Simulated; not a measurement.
# Se, r2SCAN: a self-consistent calculation at fixed positions

Program: an electronic-structure code (development build), plane waves with its own PAW datasets. The system is an isolated atom, molecule or cluster in a periodic box.

## Input

Lengths are in Å, energies in eV and positions fractional. Keys for the starting density, mixing and convergence are left out.

```yaml
crystal:
  lattice:
    - [9.530757, 0.0, 0.0]
    - [0.0, 9.489288, 0.0]
    - [0.0, 0.0, 9.584469]
  atoms:
    - { symbol: Se, position: [0.5, 0.5, 0.5], spin: 2.0 }
kpoints:
  mp_grid: { grid: [1, 1, 1], shift: [0.0, 0.0, 0.0] }
magnetization:
  spin_polarized: true
scf:
  occupations: { method: gaussian, width: 0.0316 }
hamiltonian:
  pseudopotentials: { kind: paw }
  xc: r2scan
basis:
  ecutwfc: 500
```

## Result

- Free energy: -5475.5985 eV per cell, -5475.5985 eV per atom (its zero depends on the PAW datasets)
- Energy extrapolated to zero smearing: -5475.5985 eV per cell
- Valence electrons: 16
- k-points at the start of the run: 1 (the crystal's symmetry wasn't imposed)
- Spin: collinear
- Total spin moment of the cell: about 2.0 μB

Electrons near each atom are the smooth valence density's integral over a sphere (radii in Å: Se 1.40). The spheres may overlap, only waves up to 11 Å⁻¹ are summed, and the values aren't ionic charges. The spin moments are the program's own, from other spheres that don't overlap.

| Atom | Electrons | Spin moment, μB |
|---|---|---|
| Se 1 | 14.48 | 2.00 |

Long-wave Fourier components of the smooth valence density, as its integral over the cell times exp(-iG·r), in electrons:

| h k l | d, Å | Re | Im |
|---|---|---|---|
| 0 0 1 | 9.585 | -15.3 | 0.00 |
| 1 0 0 | 9.531 | -15.3 | 0.00 |
| 0 1 0 | 9.489 | -15.2 | 0.00 |
| 1 0 1 | 6.758 | 14.6 | 0.00 |
| 1 0 -1 | 6.758 | 14.6 | 0.00 |
| 0 1 1 | 6.743 | 14.4 | 0.00 |
| 0 1 -1 | 6.743 | 14.7 | 0.00 |
| 1 1 0 | 6.725 | 14.6 | 0.00 |
| 1 -1 0 | 6.725 | 14.6 | 0.00 |
| 1 1 1 | 5.505 | -13.9 | 0.00 |
| 1 1 -1 | 5.505 | -14.1 | 0.00 |
| 1 -1 1 | 5.505 | -14.1 | 0.00 |
| 1 -1 -1 | 5.505 | -13.9 | 0.00 |
| 0 0 2 | 4.792 | 13.4 | 0.00 |

This state isn't known to be the ground state.
